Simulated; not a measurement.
# Ir4Lu4Si4, a composed functional: a self-consistent calculation at fixed positions

Program: an electronic-structure code (development build), plane waves with its own PAW datasets. The cell is a slab in vacuum. It was generated, and needn't be a real material.

## Input

Lengths are in Å, energies in eV and positions fractional. Keys for the starting density, mixing and convergence are left out.

```yaml
crystal:
  lattice:
    - [7.967864, 0.0, 0.0]
    - [0.061307, 7.293883, 0.0]
    - [0.0, 0.0, 15.936776]
  atoms:
    - { symbol: Ir, position: [0.83504, 0.441303, 0.156481] }
    - { symbol: Ir, position: [0.842429, 0.915814, 0.009925] }
    - { symbol: Ir, position: [0.222517, 0.063977, 0.013431] }
    - { symbol: Ir, position: [0.486103, 0.570477, 0.123901] }
    - { symbol: Lu, position: [0.094966, 0.705786, 0.06577] }
    - { symbol: Lu, position: [0.553512, 0.168791, 0.081735] }
    - { symbol: Lu, position: [0.716561, 0.835595, 0.178225] }
    - { symbol: Lu, position: [0.200864, 0.339274, 0.174918] }
    - { symbol: Si, position: [0.929815, 0.163117, 0.106693] }
    - { symbol: Si, position: [0.743471, 0.597394, 0.034972] }
    - { symbol: Si, position: [0.570364, 0.358441, 0.218903] }
    - { symbol: Si, position: [0.390992, 0.88483, 0.124027] }
kpoints:
  mp_grid: { grid: [3, 3, 1], shift: [0.5, 0.5, 0.0] }
magnetization:
  spin_polarized: false
scf:
  occupations: { method: fermi_dirac }
  lower_state_search: "off"
hamiltonian:
  pseudopotentials: { kind: paw }
  xc: { exchange: b88, correlation: vwn5 }
basis:
  ecutwfc: 420
```

## Result

- Free energy: -110277.9885 eV per cell, -9189.8324 eV per atom (its zero depends on the PAW datasets)
- Energy extrapolated to zero smearing: -110277.8148 eV per cell
- Valence electrons: 184
- k-points at the start of the run: 5
- Spin: not polarised

Electrons near each atom are the smooth valence density's integral over a sphere (radii in Å: Ir 1.40, Lu 1.40, Si 1.40). The spheres may overlap, only waves up to 11 Å⁻¹ are summed, and the values aren't ionic charges.

| Atom | Electrons |
|---|---|
| Ir 1 | 16.17 |
| Ir 2 | 15.96 |
| Ir 3 | 15.74 |
| Ir 4 | 16.18 |
| Lu 5 | 22.87 |
| Lu 6 | 23.03 |
| Lu 7 | 22.93 |
| Lu 8 | 22.80 |
| Si 9 | 3.52 |
| Si 10 | 3.47 |
| Si 11 | 3.63 |
| Si 12 | 3.53 |

Long-wave Fourier components of the smooth valence density, as its integral over the cell times exp(-iG·r), in electrons:

| h k l | d, Å | Re | Im |
|---|---|---|---|
| 0 0 1 | 15.937 | 130 | -103 |
| 0 0 2 | 7.968 | 25.7 | -119 |
| 1 0 0 | 7.968 | 0.22 | 9.09 |
| 0 1 0 | 7.294 | 3.09 | 3.82 |
| 1 0 1 | 7.127 | 14.1 | 9.31 |
| 1 0 -1 | 7.127 | -6.53 | -5.76 |
| 0 1 1 | 6.632 | 10.3 | 23.2 |
| 0 1 -1 | 6.632 | 15.9 | -10.1 |
| 1 0 2 | 5.634 | 18.0 | -1.32 |
| 1 0 -2 | 5.634 | 3.20 | -20.4 |
| 1 1 0 | 5.403 | -27.0 | 30.0 |
| 0 1 2 | 5.380 | 31.3 | 25.7 |
| 0 1 -2 | 5.380 | 32.0 | -5.26 |
| 1 -1 0 | 5.358 | 18.4 | -6.47 |

This state isn't known to be the ground state.
